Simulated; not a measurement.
# InBi, a composed functional: a self-consistent calculation at fixed positions

Program: an electronic-structure code (development build), plane waves with its own PAW datasets. The cell is a known structure type with other elements put in, at an estimated volume, with no exact symmetry. It was generated, and needn't be a real material.

## Input

Lengths are in Å, energies in eV and positions fractional. Keys for the starting density, mixing and convergence are left out.

```yaml
crystal:
  lattice:
    - [0.03276564, 3.40075779, 3.39989422]
    - [3.42535112, 0.03393182, 3.39872904]
    - [3.41362196, 3.38786346, 0.04566097]
  atoms:
    - { symbol: In, position: [0.249857, 0.279885, 0.237184] }
    - { symbol: Bi, position: [0.997989, 0.978704, 0.004865] }
kpoints:
  mp_grid: { grid: [5, 5, 5], shift: [0.5, 0.5, 0.0] }
magnetization:
  spin_polarized: false
scf:
  occupations: { method: fermi_dirac }
  lower_state_search: "off"
hamiltonian:
  pseudopotentials: { kind: paw }
  xc:
    exchange: { pbe: { weight: 1.0, kappa: 1.219, mu: 0.1047 } }
    correlation: pbe
basis:
  ecutwfc: 420
```

## Result

- Free energy: -17693.7469 eV per cell, -8846.8734 eV per atom (its zero depends on the PAW datasets)
- Energy extrapolated to zero smearing: -17693.7435 eV per cell
- Valence electrons: 28
- k-points at the start of the run: 63
- Spin: not polarised

Electrons near each atom are the smooth valence density's integral over a sphere (radii in Å: In 1.40, Bi 1.40). The spheres may overlap, only waves up to 11 Å⁻¹ are summed, and the values aren't ionic charges.

| Atom | Electrons |
|---|---|
| In 1 | 11.44 |
| Bi 2 | 12.92 |

Long-wave Fourier components of the smooth valence density, as its integral over the cell times exp(-iG·r), in electrons:

| h k l | d, Å | Re | Im |
|---|---|---|---|
| 1 1 1 | 3.953 | 11.0 | 10.3 |
| 1 0 0 | 3.902 | 10.0 | -9.00 |
| 0 1 0 | 3.900 | 8.25 | -7.63 |
| 0 0 1 | 3.882 | 10.7 | -9.37 |
| 0 1 1 | 3.403 | 0.61 | 1.81 |
| 1 0 1 | 3.377 | 0.62 | -0.83 |
| 1 1 0 | 3.376 | 0.65 | 2.83 |
| 1 2 1 | 2.412 | 11.5 | -0.31 |
| 1 1 2 | 2.404 | 11.9 | 0.34 |
| 2 1 1 | 2.404 | 11.9 | 0.11 |
| 1 -1 0 | 2.390 | 11.6 | 0.42 |
| 1 0 -1 | 2.381 | 11.8 | -0.23 |
| 0 1 -1 | 2.371 | 11.4 | -0.63 |
| 1 2 2 | 2.063 | 3.38 | -3.80 |

This state isn't known to be the ground state.
